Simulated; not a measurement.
# Co5Gd, PBE: a self-consistent calculation at fixed positions

Program: an electronic-structure code (development build), plane waves with its own PAW datasets. The cell is strained, with displaced atoms. It was generated, and needn't be a real material.

## Input

Lengths are in Å, energies in eV and positions fractional. Keys for the starting density, mixing and convergence are left out.

```yaml
crystal:
  lattice:
    - [5.05956, -0.001426, -0.132585]
    - [-2.531015, 4.184192, 0.124486]
    - [-0.106629, 0.054042, 4.217075]
  atoms:
    - { symbol: Co, position: [0.503122, 0.979453, 0.523366] }
    - { symbol: Co, position: [0.503178, 0.522135, 0.472889] }
    - { symbol: Co, position: [0.015227, 0.524391, 0.49254] }
    - { symbol: Co, position: [0.337566, 0.68502, 0.996253] }
    - { symbol: Co, position: [0.636388, 0.284082, 0.012824] }
    - { symbol: Gd, position: [0.023351, 0.041011, 0.975705] }
kpoints:
  mp_grid: { grid: [4, 4, 4], shift: [0.0, 0.5, 0.5] }
magnetization:
  spin_polarized: false
scf:
  occupations: { method: fermi_dirac }
  lower_state_search: "off"
hamiltonian:
  pseudopotentials: { kind: paw }
  xc: pbe
basis:
  ecutwfc: 420
```

## Result

- Free energy: -34954.9182 eV per cell, -5825.8197 eV per atom (its zero depends on the PAW datasets)
- Energy extrapolated to zero smearing: -34954.3260 eV per cell
- Valence electrons: 103
- k-points at the start of the run: 32
- Spin: not polarised

Electrons near each atom are the smooth valence density's integral over a sphere (radii in Å: Co 1.39, Gd 1.40). The spheres may overlap, only waves up to 11 Å⁻¹ are summed, and the values aren't ionic charges.

| Atom | Electrons |
|---|---|
| Co 1 | 16.91 |
| Co 2 | 16.73 |
| Co 3 | 16.71 |
| Co 4 | 16.86 |
| Co 5 | 16.69 |
| Gd 6 | 15.93 |

Long-wave Fourier components of the smooth valence density, as its integral over the cell times exp(-iG·r), in electrons:

| h k l | d, Å | Re | Im |
|---|---|---|---|
| 1 0 0 | 4.327 | -18.4 | -4.21 |
| 1 -1 0 | 4.325 | -18.2 | 4.82 |
| 0 0 1 | 4.212 | -0.95 | 0.19 |
| 0 1 0 | 4.182 | -10.2 | 1.82 |
| 1 -1 -1 | 3.109 | 9.69 | 0.13 |
| 1 0 -1 | 3.065 | 6.73 | -3.91 |
| 0 1 1 | 3.008 | 14.1 | -2.46 |
| 1 0 1 | 2.973 | 8.91 | -0.25 |
| 1 -1 1 | 2.934 | 6.64 | -2.54 |
| 0 1 -1 | 2.929 | 15.2 | -14.6 |
| 2 -1 0 | 2.527 | 20.0 | -1.40 |
| 1 1 0 | 2.442 | 17.7 | 0.16 |
| 1 -2 0 | 2.441 | 18.4 | 3.22 |
| 2 -1 -1 | 2.218 | 38.4 | -0.86 |

This state isn't known to be the ground state.
